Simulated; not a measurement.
# I2La2, PBE with spin-orbit coupling: a self-consistent calculation at fixed positions

Program: an electronic-structure code (development build), plane waves with its own PAW datasets. The cell is strained, with displaced atoms. It was generated, and needn't be a real material.

## Input

Lengths are in Å, energies in eV and positions fractional. Keys for the starting density, mixing and convergence are left out.

```yaml
crystal:
  lattice:
    - [4.024847, 0.016177, 0.011626]
    - [-1.998414, 3.473736, -0.01631]
    - [0.028737, -0.02996, 9.864836]
  atoms:
    - { symbol: I, position: [0.34844, 0.682563, 0.249202] }
    - { symbol: I, position: [0.671532, 0.336944, 0.741052] }
    - { symbol: La, position: [0.975048, 0.002302, 0.996774] }
    - { symbol: La, position: [0.98361, 0.973087, 0.493708] }
kpoints:
  mp_grid: { grid: [5, 5, 2], shift: [0.5, 0.5, 0.0] }
magnetization:
  noncollinear: true
  spin_orbit: true
scf:
  occupations: { method: fermi_dirac }
hamiltonian:
  pseudopotentials: { kind: paw_fr }
  xc: pbe
basis:
  ecutwfc: 420
```

## Result

- Free energy: -27547.0078 eV per cell, -6886.7519 eV per atom (its zero depends on the PAW datasets)
- Energy extrapolated to zero smearing: -27546.9601 eV per cell
- Valence electrons: 56
- k-points at the start of the run: 26
- Spin: spinor wavefunctions, with every site's spin moment under 0.01 μB

Electrons near each atom are the smooth valence density's integral over a sphere (radii in Å: I 1.40, La 1.40). The spheres may overlap, only waves up to 11 Å⁻¹ are summed, and the values aren't ionic charges.

| Atom | Electrons |
|---|---|
| I 1 | 15.15 |
| I 2 | 15.14 |
| La 3 | 8.21 |
| La 4 | 8.23 |

Long-wave Fourier components of the smooth valence density, as its integral over the cell times exp(-iG·r), in electrons:

| h k l | d, Å | Re | Im |
|---|---|---|---|
| 0 0 1 | 9.865 | -0.82 | -0.21 |
| 0 0 2 | 4.932 | -12.8 | -0.81 |
| 1 0 0 | 3.497 | -2.19 | 2.05 |
| 0 1 0 | 3.482 | -0.81 | 1.41 |
| 1 -1 0 | 3.472 | -1.71 | 0.53 |
| 1 0 1 | 3.298 | -18.2 | 0.76 |
| 1 0 -1 | 3.294 | 18.6 | -1.44 |
| 0 1 -1 | 3.289 | -18.8 | 1.01 |
| 0 0 3 | 3.288 | 1.71 | -0.13 |
| 1 -1 1 | 3.284 | 18.9 | 1.54 |
| 0 1 1 | 3.277 | 19.5 | -1.53 |
| 1 -1 -1 | 3.267 | -18.4 | 1.76 |
| 1 0 2 | 2.855 | 18.1 | 1.35 |
| 0 1 -2 | 2.853 | 17.0 | -1.09 |

This state isn't known to be the ground state.
